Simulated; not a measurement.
# CuCaO6, r2SCAN: a self-consistent calculation at fixed positions

Program: an electronic-structure code (development build), plane waves with its own PAW datasets. The cell is a known structure type with other elements put in, at an estimated volume. It was generated, and needn't be a real material.

## Input

Lengths are in Å, energies in eV and positions fractional. Keys for the starting density, mixing and convergence are left out.

```yaml
crystal:
  lattice:
    - [2.48609306, 4.30603696, 0.0]
    - [-2.48609306, 4.30603696, 0.0]
    - [0.0, -2.87069196, 4.39601318]
  atoms:
    - { symbol: Cu, position: [0.0, 0.0, 0.0] }
    - { symbol: Ca, position: [0.5, 0.5, 0.5] }
    - { symbol: O, position: [0.22, 0.63, 0.775] }
    - { symbol: O, position: [0.925, 0.22, 0.775] }
    - { symbol: O, position: [0.63, 0.925, 0.775] }
    - { symbol: O, position: [0.78, 0.37, 0.225] }
    - { symbol: O, position: [0.075, 0.78, 0.225] }
    - { symbol: O, position: [0.37, 0.075, 0.225] }
kpoints:
  mp_grid: { grid: [5, 5, 4], shift: [0.5, 0.5, 0.5] }
magnetization:
  spin_polarized: false
scf:
  occupations: { method: fermi_dirac }
  lower_state_search: "off"
hamiltonian:
  pseudopotentials: { kind: paw }
  xc: r2scan
basis:
  ecutwfc: 500
```

## Result

- Free energy: -11845.8885 eV per cell, -1480.7361 eV per atom (its zero depends on the PAW datasets)
- Energy extrapolated to zero smearing: -11845.6861 eV per cell
- Valence electrons: 65
- k-points at the start of the run: 50
- Spin: not polarised

Electrons near each atom are the smooth valence density's integral over a sphere (radii in Å: Cu 1.40, Ca 1.40, O 0.95). The spheres may overlap, only waves up to 11 Å⁻¹ are summed, and the values aren't ionic charges.

| Atom | Electrons |
|---|---|
| Cu 1 | 21.51 |
| Ca 2 | 9.09 |
| O 3 | 5.44 |
| O 4 | 5.44 |
| O 5 | 5.44 |
| O 6 | 5.44 |
| O 7 | 5.44 |
| O 8 | 5.44 |

Long-wave Fourier components of the smooth valence density, as its integral over the cell times exp(-iG·r), in electrons:

| h k l | d, Å | Re | Im |
|---|---|---|---|
| 0 0 1 | 4.396 | 13.8 | 0.00 |
| 1 0 0 | 4.093 | 12.9 | 0.00 |
| 0 1 0 | 4.093 | 12.9 | 0.00 |
| 1 1 -1 | 4.093 | 12.9 | 0.00 |
| 1 0 -1 | 3.605 | 24.2 | 0.00 |
| 0 1 -1 | 3.605 | 24.2 | 0.00 |
| 1 1 0 | 3.605 | 24.2 | 0.00 |
| 1 0 1 | 2.618 | 17.3 | 0.00 |
| 1 1 -2 | 2.618 | 17.3 | 0.00 |
| 0 1 1 | 2.618 | 17.3 | 0.00 |
| 2 1 -1 | 2.486 | 7.21 | 0.00 |
| 1 -1 0 | 2.486 | 7.21 | 0.00 |
| 1 2 -1 | 2.486 | 7.21 | 0.00 |
| 1 0 -2 | 2.249 | 5.78 | 0.00 |

This state isn't known to be the ground state.
